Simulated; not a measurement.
# NaBiCs2Cl6, a composed functional: a self-consistent calculation at fixed positions

Program: an electronic-structure code (development build), plane waves with its own PAW datasets. The cell is a known structure type with other elements put in, at an estimated volume, with no exact symmetry. It was generated, and needn't be a real material.

## Input

Lengths are in Å, energies in eV and positions fractional. Keys for the starting density, mixing and convergence are left out.

```yaml
crystal:
  lattice:
    - [-0.0285234, 5.46047507, 5.48613948]
    - [5.4584709, -0.00475803, 5.46237412]
    - [5.44213909, 5.42037789, 0.01157378]
  atoms:
    - { symbol: Na, position: [0.979878, 0.013413, 0.991197] }
    - { symbol: Bi, position: [0.486213, 0.51794, 0.498086] }
    - { symbol: Cs, position: [0.223702, 0.25434, 0.267613] }
    - { symbol: Cs, position: [0.757552, 0.744206, 0.749182] }
    - { symbol: Cl, position: [0.733651, 0.240894, 0.26845] }
    - { symbol: Cl, position: [0.266343, 0.745752, 0.243224] }
    - { symbol: Cl, position: [0.262391, 0.741247, 0.742227] }
    - { symbol: Cl, position: [0.723355, 0.261362, 0.741059] }
    - { symbol: Cl, position: [0.235836, 0.261588, 0.760274] }
    - { symbol: Cl, position: [0.750729, 0.720091, 0.301774] }
kpoints:
  mp_grid: { grid: [3, 3, 3], shift: [0.0, 0.0, 0.0] }
magnetization:
  spin_polarized: false
scf:
  occupations: { method: methfessel_paxton, width: 0.1775 }
  lower_state_search: "off"
hamiltonian:
  pseudopotentials: { kind: paw }
  xc: { exchange: rpw86, correlation: lyp }
basis:
  ecutwfc: 420
```

## Result

- Free energy: -31999.3141 eV per cell, -3199.9314 eV per atom (its zero depends on the PAW datasets)
- Energy extrapolated to zero smearing: -31999.3141 eV per cell
- Valence electrons: 84
- k-points at the start of the run: 14
- Spin: not polarised

Electrons near each atom are the smooth valence density's integral over a sphere (radii in Å: Na 1.40, Bi 1.40, Cs 1.40, Cl 1.28). The spheres may overlap, only waves up to 11 Å⁻¹ are summed, and the values aren't ionic charges.

| Atom | Electrons |
|---|---|
| Na 1 | 8.25 |
| Bi 2 | 12.65 |
| Cs 3 | 6.63 |
| Cs 4 | 6.63 |
| Cl 5 | 6.20 |
| Cl 6 | 6.22 |
| Cl 7 | 6.23 |
| Cl 8 | 6.23 |
| Cl 9 | 6.20 |
| Cl 10 | 6.23 |

Long-wave Fourier components of the smooth valence density, as the integral over the cell of the density times exp(-iG·r), in electrons:

| h k l | d, Å | Re | Im |
|---|---|---|---|
| 1 0 0 | 6.339 | -5.06 | 0.01 |
| 0 1 0 | 6.302 | -6.80 | 0.50 |
| 1 1 1 | 6.295 | -4.97 | 0.73 |
| 0 0 1 | 6.277 | -7.67 | 0.68 |
| 1 1 0 | 5.468 | 18.9 | -0.99 |
| 0 1 1 | 5.464 | 18.8 | -2.36 |
| 1 0 1 | 5.443 | 18.6 | -0.41 |
| 1 -1 0 | 3.872 | 16.0 | 3.70 |
| 2 1 1 | 3.870 | 16.3 | 3.03 |
| 1 0 -1 | 3.870 | 16.5 | -0.58 |
| 1 2 1 | 3.861 | 16.3 | -1.16 |
| 0 1 -1 | 3.845 | 16.7 | -2.47 |
| 1 1 2 | 3.840 | 15.8 | -2.94 |
| 2 1 0 | 3.306 | -5.96 | 0.34 |

This state isn't known to be the ground state.
